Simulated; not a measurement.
# Cs2Cd2N6O12, a composed functional: a self-consistent calculation at fixed positions

Program: an electronic-structure code (development build), plane waves with its own PAW datasets. The cell is disordered. It was generated, and needn't be a real material.

## Input

Lengths are in Å, energies in eV and positions fractional. Keys for the starting density, mixing and convergence are left out.

```yaml
crystal:
  lattice:
    - [7.339101, 0.566392, -0.139076]
    - [0.453875, 6.005477, 0.760783]
    - [0.145075, -1.140692, 7.427352]
  atoms:
    - { symbol: Cs, position: [0.061061, 0.422463, 0.868618] }
    - { symbol: Cs, position: [0.699484, 0.623056, 0.426636] }
    - { symbol: Cd, position: [0.913697, 0.951052, 0.10868] }
    - { symbol: Cd, position: [0.262054, 0.084434, 0.239759] }
    - { symbol: "N", position: [0.733446, 0.115469, 0.555415] }
    - { symbol: "N", position: [0.664069, 0.59483, 0.008314] }
    - { symbol: "N", position: [0.440473, 0.468464, 0.051538] }
    - { symbol: "N", position: [0.678864, 0.271949, 0.041059] }
    - { symbol: "N", position: [0.492996, 0.053315, 0.64129] }
    - { symbol: "N", position: [0.454834, 0.165813, 0.947367] }
    - { symbol: O, position: [0.178024, 0.636287, 0.488166] }
    - { symbol: O, position: [0.40261, 0.786936, 0.011474] }
    - { symbol: O, position: [0.081554, 0.627849, 0.252596] }
    - { symbol: O, position: [0.328739, 0.497804, 0.28362] }
    - { symbol: O, position: [0.314197, 0.968047, 0.804234] }
    - { symbol: O, position: [0.102856, 0.350382, 0.45607] }
    - { symbol: O, position: [0.429951, 0.275051, 0.460865] }
    - { symbol: O, position: [0.632915, 0.902752, 0.948653] }
    - { symbol: O, position: [0.350299, 0.699281, 0.6658] }
    - { symbol: O, position: [0.591231, 0.038858, 0.189764] }
    - { symbol: O, position: [0.915326, 0.936601, 0.784322] }
    - { symbol: O, position: [0.046544, 0.915968, 0.566078] }
kpoints:
  mp_grid: { grid: [3, 3, 3], shift: [0.0, 0.0, 0.0] }
magnetization:
  spin_polarized: false
scf:
  occupations: { method: fermi_dirac }
  lower_state_search: "off"
hamiltonian:
  pseudopotentials: { kind: paw }
  xc: { exchange: pbe, correlation: lda }
basis:
  ecutwfc: 420
```

## Result

- Free energy: -37266.8445 eV per cell, -1693.9475 eV per atom (its zero depends on the PAW datasets)
- Energy extrapolated to zero smearing: -37266.5700 eV per cell
- Valence electrons: 160
- k-points at the start of the run: 14
- Spin: not polarised

Electrons near each atom are the smooth valence density's integral over a sphere (radii in Å: Cs 1.40, Cd 1.40, N 1.02, O 0.95). The spheres may overlap, only waves up to 11 Å⁻¹ are summed, and the values aren't ionic charges.

| Atom | Electrons |
|---|---|
| Cs 1 | 6.71 |
| Cs 2 | 6.72 |
| Cd 3 | 18.55 |
| Cd 4 | 18.45 |
| N 5 | 4.12 |
| N 6 | 4.29 |
| N 7 | 4.29 |
| N 8 | 4.31 |
| N 9 | 4.16 |
| N 10 | 4.28 |
| O 11 | 5.20 |
| O 12 | 5.28 |
| O 13 | 5.33 |
| O 14 | 5.28 |
| O 15 | 5.25 |
| O 16 | 5.29 |
| O 17 | 5.28 |
| O 18 | 5.30 |
| O 19 | 5.23 |
| O 20 | 5.35 |
| O 21 | 5.27 |
| O 22 | 5.20 |

Long-wave Fourier components of the smooth valence density, as its integral over the cell times exp(-iG·r), in electrons:

| h k l | d, Å | Re | Im |
|---|---|---|---|
| 0 0 1 | 7.513 | 14.6 | -24.4 |
| 1 0 0 | 7.281 | -3.70 | -18.3 |
| 0 1 0 | 6.002 | 30.3 | 3.49 |
| 1 0 -1 | 5.248 | 3.62 | 18.5 |
| 1 0 1 | 5.209 | -14.3 | 12.4 |
| 1 1 0 | 5.009 | -1.93 | 17.0 |
| 0 1 -1 | 4.744 | 25.3 | 7.54 |
| 0 1 1 | 4.636 | 8.94 | 1.42 |
| 1 -1 0 | 4.327 | 9.75 | -2.75 |
| 1 1 -1 | 4.216 | -2.18 | -7.17 |
| 1 1 1 | 4.121 | 8.77 | 3.06 |
| 1 -1 1 | 3.770 | -1.13 | -13.1 |
| 0 0 2 | 3.757 | 6.78 | -13.4 |
| 1 -1 -1 | 3.730 | 17.6 | 19.9 |

This state isn't known to be the ground state.
